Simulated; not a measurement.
# Na4O8I2, a composed functional: a self-consistent calculation at fixed positions

Program: an electronic-structure code (development build), plane waves with its own PAW datasets. The cell is a known structure type with other elements put in, then strained and with its atoms displaced. It was generated, and needn't be a real material.

## Input

Lengths are in Å, energies in eV and positions fractional. Keys for the starting density, mixing and convergence are left out.

```yaml
crystal:
  lattice:
    - [3.319081, 5.245876, -0.000366]
    - [3.311378, -5.240995, -0.028228]
    - [0.034852, -0.021519, -7.943498]
  atoms:
    - { symbol: Na, position: [0.187061, 0.813329, 0.748936] }
    - { symbol: Na, position: [0.811717, 0.193141, 0.246911] }
    - { symbol: O, position: [0.722036, 0.806627, 0.74887] }
    - { symbol: O, position: [0.270441, 0.182306, 0.248819] }
    - { symbol: O, position: [0.809968, 0.734452, 0.251077] }
    - { symbol: O, position: [0.188498, 0.273186, 0.751321] }
    - { symbol: O, position: [0.248408, 0.744802, 0.43939] }
    - { symbol: O, position: [0.751934, 0.248764, 0.939195] }
    - { symbol: O, position: [0.751294, 0.250061, 0.568881] }
    - { symbol: O, position: [0.245964, 0.750176, 0.065685] }
    - { symbol: Na, position: [0.498085, 0.503177, 0.998462] }
    - { symbol: Na, position: [0.504562, 0.499951, 0.498765] }
    - { symbol: I, position: [0.84595, 0.143386, 0.747775] }
    - { symbol: I, position: [0.144369, 0.85064, 0.249022] }
kpoints:
  mp_grid: { grid: [3, 3, 3], shift: [0.0, 0.0, 0.0] }
magnetization:
  spin_polarized: false
scf:
  occupations: { method: fermi_dirac, width: 0.0916 }
  lower_state_search: "off"
hamiltonian:
  pseudopotentials: { kind: paw }
  xc: { exchange: r2scan, correlation: pbe }
basis:
  ecutwfc: 500
```

## Result

- Free energy: -25548.5554 eV per cell, -1824.8968 eV per atom (its zero depends on the PAW datasets)
- Energy extrapolated to zero smearing: -25548.4702 eV per cell
- Valence electrons: 118
- k-points at the start of the run: 14
- Spin: not polarised

Electrons near each atom are the smooth valence density's integral over a sphere (radii in Å: Na 1.40, O 0.95, I 1.40). The spheres may overlap, only waves up to 11 Å⁻¹ are summed, and the values aren't ionic charges.

| Atom | Electrons |
|---|---|
| Na 1 | 8.10 |
| Na 2 | 8.10 |
| O 3 | 5.67 |
| O 4 | 5.70 |
| O 5 | 5.68 |
| O 6 | 5.64 |
| O 7 | 5.68 |
| O 8 | 5.70 |
| O 9 | 5.78 |
| O 10 | 5.74 |
| Na 11 | 8.11 |
| Na 12 | 8.12 |
| I 13 | 16.17 |
| I 14 | 16.16 |

Long-wave Fourier components of the smooth valence density, as its integral over the cell times exp(-iG·r), in electrons:

| h k l | d, Å | Re | Im |
|---|---|---|---|
| 0 0 1 | 7.943 | 0.05 | 0.15 |
| 1 0 0 | 5.608 | 9.39 | 0.61 |
| 0 1 0 | 5.600 | 9.55 | 0.55 |
| 1 -1 0 | 5.243 | -6.14 | 0.00 |
| 0 1 1 | 4.599 | 15.7 | -0.08 |
| 1 0 1 | 4.591 | -15.7 | -1.09 |
| 1 0 -1 | 4.572 | 15.8 | 0.55 |
| 0 1 -1 | 4.555 | -15.3 | -0.32 |
| 1 -1 -1 | 4.387 | 24.3 | 0.36 |
| 1 -1 1 | 4.365 | -24.4 | -0.01 |
| 0 0 2 | 3.972 | -29.8 | -1.17 |
| 1 1 0 | 3.315 | 49.1 | 0.46 |
| 0 1 2 | 3.255 | -34.4 | -0.80 |
| 1 0 2 | 3.248 | -32.8 | -0.99 |

This state isn't known to be the ground state.
